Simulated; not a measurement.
# SO4ZnIr4Tb2, PBE: a self-consistent calculation at fixed positions

Program: an electronic-structure code (development build), plane waves with its own PAW datasets. The cell is a stack of two films. It was generated, and needn't be a real material.

## Input

Lengths are in Å, energies in eV and positions fractional. Keys for the starting density, mixing and convergence are left out.

```yaml
crystal:
  lattice:
    - [5.131976, -0.009598, 0.010664]
    - [2.557676, 4.506609, -0.008673]
    - [0.01943, -0.029467, 9.402879]
  atoms:
    - { symbol: S, position: [0.498758, 0.863297, 0.078565] }
    - { symbol: O, position: [0.320004, 0.71558, 0.128571] }
    - { symbol: O, position: [0.78705, 0.719303, 0.125636] }
    - { symbol: O, position: [0.152875, 0.52286, 0.336183] }
    - { symbol: O, position: [0.337975, 0.183166, 0.118486] }
    - { symbol: Zn, position: [0.131352, 0.535672, 0.18459] }
    - { symbol: Ir, position: [0.928154, 0.576916, 0.672676] }
    - { symbol: Ir, position: [0.093407, 0.726942, 0.911037] }
    - { symbol: Ir, position: [0.922905, 0.070538, 0.676412] }
    - { symbol: Ir, position: [0.420581, 0.568854, 0.659848] }
    - { symbol: Tb, position: [0.410198, 0.085108, 0.850347] }
    - { symbol: Tb, position: [0.431775, 0.054759, 0.484922] }
kpoints:
  mp_grid: { grid: [4, 4, 2], shift: [0.0, 0.5, 0.0] }
magnetization:
  spin_polarized: false
scf:
  occupations: { method: fermi_dirac }
  lower_state_search: "off"
hamiltonian:
  pseudopotentials: { kind: paw }
  xc: pbe
basis:
  ecutwfc: 420
```

## Result

- Free energy: -74098.4993 eV per cell, -6174.8749 eV per atom (its zero depends on the PAW datasets)
- Energy extrapolated to zero smearing: -74097.6332 eV per cell
- Valence electrons: 148
- k-points at the start of the run: 16
- Spin: not polarised

Electrons near each atom are the smooth valence density's integral over a sphere (radii in Å: S 1.32, O 0.95, Zn 1.40, Ir 1.40, Tb 1.40). The spheres may overlap, only waves up to 11 Å⁻¹ are summed, and the values aren't ionic charges.

| Atom | Electrons |
|---|---|
| S 1 | 9.50 |
| O 2 | 6.01 |
| O 3 | 6.29 |
| O 4 | 5.96 |
| O 5 | 6.06 |
| Zn 6 | 15.69 |
| Ir 7 | 16.09 |
| Ir 8 | 15.91 |
| Ir 9 | 16.08 |
| Ir 10 | 16.05 |
| Tb 11 | 17.10 |
| Tb 12 | 16.77 |

Long-wave Fourier components of the smooth valence density, as its integral over the cell times exp(-iG·r), in electrons:

| h k l | d, Å | Re | Im |
|---|---|---|---|
| 0 0 1 | 9.403 | 1.79 | 33.0 |
| 0 0 2 | 4.701 | -12.3 | -26.4 |
| 0 1 0 | 4.511 | 0.30 | 18.0 |
| 1 0 0 | 4.468 | -0.69 | -31.6 |
| 1 1 0 | 4.454 | -25.7 | 22.3 |
| 0 1 -1 | 4.077 | -1.88 | 3.73 |
| 0 1 1 | 4.058 | 1.69 | 24.8 |
| 1 0 1 | 4.046 | -3.38 | -6.62 |
| 1 1 1 | 4.026 | 0.05 | 22.1 |
| 1 0 -1 | 4.025 | 14.0 | -13.1 |
| 1 1 -1 | 4.024 | -5.86 | -6.35 |
| 0 1 -2 | 3.265 | 11.6 | -20.6 |
| 1 0 2 | 3.249 | -7.22 | -10.2 |
| 0 1 2 | 3.245 | 29.4 | 19.6 |

This state isn't known to be the ground state.
